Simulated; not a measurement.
# Na4ZnP2, PBE: a self-consistent calculation at fixed positions

Program: an electronic-structure code (development build), plane waves with its own PAW datasets. The cell is a known structure type with other elements put in, at an estimated volume. It was generated, and needn't be a real material.

## Input

Lengths are in Å, energies in eV and positions fractional. Keys for the starting density, mixing and convergence are left out.

```yaml
crystal:
  lattice:
    - [4.884838, 0.0, 0.0]
    - [-2.442419, 4.230398, 0.0]
    - [0.0, -2.820262, 8.273724]
  atoms:
    - { symbol: Na, position: [0.2075, 0.415, 0.6225] }
    - { symbol: Na, position: [0.7925, 0.585, 0.3775] }
    - { symbol: Zn, position: [0.0, 0.0, 0.0] }
    - { symbol: P, position: [0.0933, 0.1866, 0.2799] }
    - { symbol: P, position: [0.9067, 0.8134, 0.7201] }
    - { symbol: Na, position: [0.4019, 0.8038, 0.2057] }
    - { symbol: Na, position: [0.5981, 0.1962, 0.7943] }
kpoints:
  mp_grid: { grid: [4, 5, 2], shift: [0.5, 0.5, 0.0] }
magnetization:
  spin_polarized: false
scf:
  occupations: { method: fermi_dirac, width: 0.0309 }
  lower_state_search: "off"
hamiltonian:
  pseudopotentials: { kind: paw }
  xc: pbe
basis:
  ecutwfc: 420
```

## Result

- Free energy: -10778.7717 eV per cell, -1539.8245 eV per atom (its zero depends on the PAW datasets)
- Energy extrapolated to zero smearing: -10778.7717 eV per cell
- Valence electrons: 58
- k-points at the start of the run: 20
- Spin: not polarised

Electrons near each atom are the smooth valence density's integral over a sphere (radii in Å: Na 1.40, Zn 1.40, P 1.39). The spheres may overlap, only waves up to 11 Å⁻¹ are summed, and the values aren't ionic charges.

| Atom | Electrons |
|---|---|
| Na 1 | 8.32 |
| Na 2 | 8.32 |
| Zn 3 | 11.29 |
| P 4 | 4.45 |
| P 5 | 4.45 |
| Na 6 | 8.32 |
| Na 7 | 8.32 |

Long-wave Fourier components of the smooth valence density, as the integral over the cell of the density times exp(-iG·r), in electrons:

| h k l | d, Å | Re | Im |
|---|---|---|---|
| 0 0 1 | 8.274 | 2.07 | 0.00 |
| 0 1 -1 | 4.170 | 6.80 | 0.00 |
| 1 0 0 | 4.170 | 6.80 | 0.00 |
| 1 -1 0 | 4.170 | 6.80 | 0.00 |
| 0 0 2 | 4.137 | -8.53 | 0.00 |
| 0 1 0 | 4.004 | 4.14 | 0.00 |
| 1 0 -1 | 4.004 | 4.14 | 0.00 |
| 1 -1 1 | 4.004 | 4.14 | 0.00 |
| 0 1 -2 | 3.495 | 1.46 | 0.00 |
| 1 0 1 | 3.495 | 1.46 | 0.00 |
| 1 -1 -1 | 3.495 | 1.46 | 0.00 |
| 0 1 1 | 3.220 | 31.6 | 0.00 |
| 1 0 -2 | 3.220 | 31.6 | 0.00 |
| 1 -1 2 | 3.220 | 31.6 | 0.00 |

This state isn't known to be the ground state.
